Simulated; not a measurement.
# Cu2O4Cs4, r2SCAN +U: a self-consistent calculation at fixed positions

Program: an electronic-structure code (development build), plane waves with its own PAW datasets. The cell matches entry 1536867 of the Crystallography Open Database, at 1.014 times its volume per atom.

## Input

Lengths are in Å, energies in eV and positions fractional. Keys for the starting density, mixing and convergence are left out.

```yaml
crystal:
  lattice:
    - [0.0, 0.0, 14.62691943]
    - [3.99555317, 0.0, 0.0]
    - [0.0, 3.99555317, 0.0]
  atoms:
    - { symbol: Cu, position: [0.0, 0.0, 0.0] }
    - { symbol: Cu, position: [0.5, 0.5, 0.5] }
    - { symbol: O, position: [0.0, 0.5, 0.0] }
    - { symbol: O, position: [0.5, 0.0, 0.5] }
    - { symbol: O, position: [0.0, 0.0, 0.5] }
    - { symbol: O, position: [0.5, 0.5, 0.0] }
    - { symbol: Cs, position: [0.25, 0.5, 0.0] }
    - { symbol: Cs, position: [0.75, 0.0, 0.5] }
    - { symbol: Cs, position: [0.25, 0.0, 0.5] }
    - { symbol: Cs, position: [0.75, 0.5, 0.0] }
kpoints:
  mp_grid: { grid: [2, 5, 5], shift: [0.0, 0.5, 0.5] }
magnetization:
  spin_polarized: true
scf:
  occupations: { method: fermi_dirac, width: 0.0306 }
hamiltonian:
  pseudopotentials: { kind: paw }
  xc: r2scan
  hubbard:
    projectors: all-electron-ortho-atomic
    sites: [{ species: Cu, l: d, u_eff: 1.55 }]
basis:
  ecutwfc: 500
```

## Result

- Free energy: -38260.4057 eV per cell, -3826.0406 eV per atom (its zero depends on the PAW datasets)
- Energy extrapolated to zero smearing: -38260.3952 eV per cell
- Valence electrons: 98
- k-points at the start of the run: 26 (the crystal's symmetry wasn't imposed)
- Spin: collinear
- Total spin moment of the cell: about -2.6 μB

Electrons near each atom are the smooth valence density's integral over a sphere (radii in Å: Cu 1.40, O 0.95, Cs 1.40). The spheres may overlap, only waves up to 11 Å⁻¹ are summed, and the values aren't ionic charges. The spin moments are the program's own, from other spheres that don't overlap.

| Atom | Electrons | Spin moment, μB |
|---|---|---|
| Cu 1 | 18.67 | -0.21 |
| Cu 2 | 18.67 | -0.21 |
| O 3 | 5.43 | -0.52 |
| O 4 | 5.43 | -0.52 |
| O 5 | 5.43 | -0.52 |
| O 6 | 5.43 | -0.52 |
| Cs 7 | 7.03 | -0.01 |
| Cs 8 | 7.03 | -0.01 |
| Cs 9 | 7.03 | -0.01 |
| Cs 10 | 7.03 | -0.01 |

Long-wave Fourier components of the smooth valence density, as its integral over the cell times exp(-iG·r), in electrons:

| h k l | d, Å | Re | Im |
|---|---|---|---|
| 2 0 0 | 7.314 | 30.5 | 0.00 |
| 1 0 1 | 3.854 | 31.6 | 0.00 |
| 1 0 -1 | 3.854 | 31.6 | 0.00 |
| 1 1 0 | 3.854 | 31.5 | 0.00 |
| 1 -1 0 | 3.854 | 31.5 | 0.00 |
| 4 0 0 | 3.657 | 68.4 | 0.00 |
| 3 0 1 | 3.090 | 29.1 | 0.00 |
| 3 0 -1 | 3.090 | 29.1 | 0.00 |
| 3 1 0 | 3.090 | 29.1 | 0.00 |
| 3 -1 0 | 3.090 | 29.1 | 0.00 |
| 0 1 1 | 2.825 | 1.08 | 0.00 |
| 0 1 -1 | 2.825 | 1.08 | 0.00 |
| 2 1 1 | 2.635 | 19.4 | 0.00 |
| 2 1 -1 | 2.635 | 19.4 | 0.00 |

This state isn't known to be the ground state.
